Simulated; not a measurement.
# Ca4H4Cl4, PBE: a self-consistent calculation at fixed positions

Program: an electronic-structure code (development build), plane waves with its own PAW datasets. The cell is disordered. It was generated, and needn't be a real material.

## Input

Lengths are in Å, energies in eV and positions fractional. Keys for the starting density, mixing and convergence are left out.

```yaml
crystal:
  lattice:
    - [6.221114, 0.117275, -1.286226]
    - [-0.033626, 6.701132, 0.921388]
    - [0.232171, 0.064918, 5.566952]
  atoms:
    - { symbol: Ca, position: [0.544774, 0.88593, 0.889446] }
    - { symbol: Ca, position: [0.724145, 0.629745, 0.46942] }
    - { symbol: Ca, position: [0.05366, 0.719567, 0.006458] }
    - { symbol: Ca, position: [0.296617, 0.327246, 0.847631] }
    - { symbol: H, position: [0.292895, 0.940663, 0.246758] }
    - { symbol: H, position: [0.496912, 0.052402, 0.395597] }
    - { symbol: H, position: [0.756841, 0.472272, 0.907283] }
    - { symbol: H, position: [0.160098, 0.979299, 0.687805] }
    - { symbol: Cl, position: [0.689075, 0.211338, 0.196158] }
    - { symbol: Cl, position: [0.229223, 0.713687, 0.531623] }
    - { symbol: Cl, position: [0.998403, 0.996075, 0.352093] }
    - { symbol: Cl, position: [0.034928, 0.351602, 0.357304] }
kpoints:
  mp_grid: { grid: [3, 3, 4], shift: [0.0, 0.0, 0.0] }
magnetization:
  spin_polarized: false
scf:
  occupations: { method: fermi_dirac }
  lower_state_search: "off"
hamiltonian:
  pseudopotentials: { kind: paw }
  xc: pbe
basis:
  ecutwfc: 420
```

## Result

- Free energy: -11649.5622 eV per cell, -970.7969 eV per atom (its zero depends on the PAW datasets)
- Energy extrapolated to zero smearing: -11649.4988 eV per cell
- Valence electrons: 72
- k-points at the start of the run: 19
- Spin: not polarised

Electrons near each atom are the smooth valence density's integral over a sphere (radii in Å: Ca 1.40, H 0.66, Cl 1.28). The spheres may overlap, only waves up to 11 Å⁻¹ are summed, and the values aren't ionic charges.

| Atom | Electrons |
|---|---|
| Ca 1 | 8.40 |
| Ca 2 | 8.36 |
| Ca 3 | 8.46 |
| Ca 4 | 8.33 |
| H 5 | 0.54 |
| H 6 | 0.51 |
| H 7 | 0.56 |
| H 8 | 0.59 |
| Cl 9 | 6.28 |
| Cl 10 | 6.30 |
| Cl 11 | 6.35 |
| Cl 12 | 6.32 |

Long-wave Fourier components of the smooth valence density, as its integral over the cell times exp(-iG·r), in electrons:

| h k l | d, Å | Re | Im |
|---|---|---|---|
| 0 1 0 | 6.690 | -0.59 | 7.89 |
| 1 0 0 | 6.270 | 5.89 | -2.67 |
| 0 0 1 | 5.439 | -0.10 | -3.70 |
| 1 1 0 | 4.598 | -4.90 | 2.88 |
| 0 1 1 | 4.562 | -0.83 | -4.39 |
| 1 -1 0 | 4.553 | -2.95 | -1.18 |
| 1 0 -1 | 4.481 | -15.4 | 7.65 |
| 0 1 -1 | 3.946 | 8.98 | 0.32 |
| 1 -1 -1 | 3.937 | -3.50 | -5.43 |
| 1 0 1 | 3.816 | 3.79 | -13.3 |
| 1 1 -1 | 3.541 | -2.93 | 21.0 |
| 1 1 1 | 3.482 | -6.75 | 2.76 |
| 0 2 0 | 3.345 | -10.1 | 3.54 |
| 1 -1 1 | 3.169 | -7.78 | 3.24 |

This state isn't known to be the ground state.
